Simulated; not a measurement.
# WFeBa2O6, PBE: a self-consistent calculation at fixed positions

Program: an electronic-structure code (development build), plane waves with its own PAW datasets. The cell is a slab in vacuum. It was generated, and needn't be a real material.

## Input

Lengths are in Å, energies in eV and positions fractional. Keys for the starting density, mixing and convergence are left out.

```yaml
crystal:
  lattice:
    - [5.752889, 0.0, 0.0]
    - [0.485309, -5.790841, 0.0]
    - [0.0, 0.0, 19.058902]
  atoms:
    - { symbol: W, position: [0.377284, 0.338119, 0.160189], spin: 1.0 }
    - { symbol: Fe, position: [0.870802, 0.849246, 0.159124], spin: 4.0 }
    - { symbol: Ba, position: [0.881289, 0.366189, 0.056353] }
    - { symbol: Ba, position: [0.377837, 0.869463, 0.054585] }
    - { symbol: O, position: [0.870974, 0.862388, 0.049108] }
    - { symbol: O, position: [0.130442, 0.58573, 0.16224] }
    - { symbol: O, position: [0.384926, 0.361527, 0.062952] }
    - { symbol: O, position: [0.609622, 0.105248, 0.16228] }
    - { symbol: O, position: [0.606516, 0.572666, 0.16176] }
    - { symbol: O, position: [0.135183, 0.115714, 0.158849] }
kpoints:
  mp_grid: { grid: [3, 3, 1], shift: [0.5, 0.0, 0.0] }
magnetization:
  spin_polarized: true
scf:
  occupations: { method: fermi_dirac, width: 0.146 }
hamiltonian:
  pseudopotentials: { kind: paw }
  xc: pbe
basis:
  ecutwfc: 420
```

## Result

- Free energy: -30173.4425 eV per cell, -3017.3442 eV per atom (its zero depends on the PAW datasets)
- Energy extrapolated to zero smearing: -30173.3109 eV per cell
- Valence electrons: 86
- k-points at the start of the run: 5
- Spin: collinear
- Total spin moment of the cell: about 4.1 μB

Electrons near each atom are the smooth valence density's integral over a sphere (radii in Å: W 1.40, Fe 1.40, Ba 1.40, O 0.95). The spheres may overlap, only waves up to 11 Å⁻¹ are summed, and the values aren't ionic charges. The spin moments are the program's own, from other spheres that don't overlap.

| Atom | Electrons | Spin moment, μB |
|---|---|---|
| W 1 | 13.34 | -0.04 |
| Fe 2 | 15.24 | 3.34 |
| Ba 3 | 7.36 | 0.00 |
| Ba 4 | 7.35 | 0.00 |
| O 5 | 5.53 | 0.15 |
| O 6 | 5.68 | 0.07 |
| O 7 | 5.71 | 0.00 |
| O 8 | 5.76 | 0.05 |
| O 9 | 5.63 | 0.06 |
| O 10 | 5.64 | 0.06 |

Long-wave Fourier components of the smooth valence density, as its integral over the cell times exp(-iG·r), in electrons:

| h k l | d, Å | Re | Im |
|---|---|---|---|
| 0 0 1 | 19.059 | 57.9 | -56.1 |
| 0 0 2 | 9.530 | 0.09 | -65.8 |
| 0 0 3 | 6.353 | -35.6 | -29.0 |
| 0 1 0 | 5.791 | 1.39 | 0.27 |
| 1 0 0 | 5.733 | 0.52 | 1.65 |
| 0 1 1 | 5.541 | 0.95 | -0.28 |
| 0 1 -1 | 5.541 | 1.28 | 0.95 |
| 1 0 1 | 5.490 | 1.40 | 1.00 |
| 1 0 -1 | 5.490 | -0.46 | 1.31 |
| 0 1 2 | 4.949 | 0.12 | -0.45 |
| 0 1 -2 | 4.949 | 0.63 | 1.16 |
| 1 0 2 | 4.912 | 1.20 | -0.20 |
| 1 0 -2 | 4.912 | -0.82 | 0.31 |
| 0 0 4 | 4.765 | -24.8 | 12.4 |

This state isn't known to be the ground state.
